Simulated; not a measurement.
# Ca2O2, LC-ωPBE: a self-consistent calculation at fixed positions

Program: an electronic-structure code (development build), plane waves with its own PAW datasets. The cell is strained, with displaced atoms. It was generated, and needn't be a real material.

## Input

Lengths are in Å, energies in eV and positions fractional. Keys for the starting density, mixing and convergence are left out.

```yaml
crystal:
  lattice:
    - [-4.916328, 2.645792, 2.624831]
    - [2.347344, -0.046588, 2.449778]
    - [2.362207, 2.51533, -0.061451]
  atoms:
    - { symbol: Ca, position: [0.960234, 0.985009, 0.025854] }
    - { symbol: Ca, position: [0.463303, 0.510371, 0.472757] }
    - { symbol: O, position: [0.295684, 0.774739, 0.768012] }
    - { symbol: O, position: [0.74489, 0.195417, 0.336026] }
kpoints:
  mp_grid: { grid: [2, 4, 4], shift: [0, 0, 0] }
magnetization:
  spin_polarized: false
scf:
  occupations: { method: fermi_dirac }
hamiltonian:
  pseudopotentials: { kind: paw }
  xc: lc_wpbe
basis:
  ecutwfc: 420
```

## Result

The hybrid ran on the mesh above. Its free energy and density were then corrected to a 3×6×6 mesh, by adding the change that a PBE run showed between the two meshes.

- Free energy: -4780.2389 eV per cell, -1195.0597 eV per atom (its zero depends on the PAW datasets)
- Valence electrons: 32
- k-points at the start of the run: 20
- Spin: not polarised

Electrons near each atom are the smooth valence density's integral over a sphere (radii in Å: Ca 1.40, O 0.95). The spheres may overlap, only waves up to 11 Å⁻¹ are summed, and the values aren't ionic charges.

| Atom | Electrons |
|---|---|
| Ca 1 | 8.47 |
| Ca 2 | 8.68 |
| O 3 | 5.68 |
| O 4 | 5.67 |

Long-wave Fourier components of the smooth valence density, as its integral over the cell times exp(-iG·r), in electrons:

| h k l | d, Å | Re | Im |
|---|---|---|---|
| 1 0 0 | 5.908 | -1.95 | 0.38 |
| 0 0 1 | 3.047 | -1.94 | -1.25 |
| 0 1 0 | 2.988 | 2.26 | 1.11 |
| 2 0 0 | 2.954 | 1.41 | 7.38 |
| 1 0 -1 | 2.888 | 2.20 | 0.83 |
| 1 -1 0 | 2.862 | 1.84 | 4.39 |
| 1 -1 -1 | 2.861 | 0.85 | 1.14 |
| 0 1 1 | 2.791 | 2.04 | 2.24 |
| 1 0 1 | 2.558 | 16.7 | -1.29 |
| 1 1 0 | 2.507 | 16.6 | 2.13 |
| 2 -1 -1 | 2.403 | 15.5 | 3.82 |
| 2 0 -1 | 2.297 | 2.88 | 1.68 |
| 2 -1 0 | 2.297 | 0.68 | -0.65 |
| 1 1 1 | 2.282 | 1.44 | -1.14 |

This state isn't known to be the ground state.
